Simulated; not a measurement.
# Tl4Sr2, r2SCAN: a self-consistent calculation at fixed positions

Program: an electronic-structure code (development build), plane waves with its own PAW datasets. The cell is strained, with displaced atoms. It was generated, and needn't be a real material.

## Input

Lengths are in Å, energies in eV and positions fractional. Keys for the starting density, mixing and convergence are left out.

```yaml
crystal:
  lattice:
    - [2.561722, 4.170961, -0.044024]
    - [-2.622148, 4.205848, -0.090776]
    - [0.075711, -0.126036, 8.058389]
  atoms:
    - { symbol: Tl, position: [0.298507, 0.369904, 0.444515] }
    - { symbol: Tl, position: [0.661653, 0.652783, 0.95408] }
    - { symbol: Tl, position: [0.311578, 0.318139, 0.038149] }
    - { symbol: Tl, position: [0.624433, 0.658927, 0.547027] }
    - { symbol: Sr, position: [0.008009, 0.977189, 0.252955] }
    - { symbol: Sr, position: [0.041499, 0.986527, 0.783261] }
kpoints:
  mp_grid: { grid: [4, 4, 3], shift: [0.5, 0.5, 0.0] }
magnetization:
  spin_polarized: false
scf:
  occupations: { method: fermi_dirac }
  lower_state_search: "off"
hamiltonian:
  pseudopotentials: { kind: paw }
  xc: r2scan
basis:
  ecutwfc: 500
```

## Result

- Free energy: -52946.5108 eV per cell, -8824.4185 eV per atom (its zero depends on the PAW datasets)
- Energy extrapolated to zero smearing: -52946.4913 eV per cell
- Valence electrons: 72
- k-points at the start of the run: 24
- Spin: not polarised

Electrons near each atom are the smooth valence density's integral over a sphere (radii in Å: Tl 1.40, Sr 1.40). The spheres may overlap, only waves up to 11 Å⁻¹ are summed, and the values aren't ionic charges.

| Atom | Electrons |
|---|---|
| Tl 1 | 11.44 |
| Tl 2 | 11.45 |
| Tl 3 | 11.44 |
| Tl 4 | 11.42 |
| Sr 5 | 8.05 |
| Sr 6 | 8.07 |

Long-wave Fourier components of the smooth valence density, as its integral over the cell times exp(-iG·r), in electrons:

| h k l | d, Å | Re | Im |
|---|---|---|---|
| 0 0 1 | 8.054 | 2.01 | -0.22 |
| 0 1 0 | 4.434 | -8.08 | 1.69 |
| 1 0 0 | 4.380 | -5.37 | -5.13 |
| 1 1 0 | 4.187 | -3.98 | -3.30 |
| 0 0 2 | 4.027 | 18.1 | 4.26 |
| 0 1 -1 | 3.938 | 11.0 | -1.86 |
| 1 0 -1 | 3.850 | 9.35 | 2.65 |
| 1 0 1 | 3.846 | -5.66 | -0.89 |
| 0 1 1 | 3.832 | -5.00 | -1.78 |
| 1 1 -1 | 3.764 | -12.4 | -1.90 |
| 1 1 1 | 3.668 | 7.90 | 0.44 |
| 0 1 -2 | 3.030 | -21.8 | -1.13 |
| 1 0 -2 | 2.966 | -20.6 | -3.04 |
| 1 0 2 | 2.963 | -18.1 | 2.10 |

This state isn't known to be the ground state.
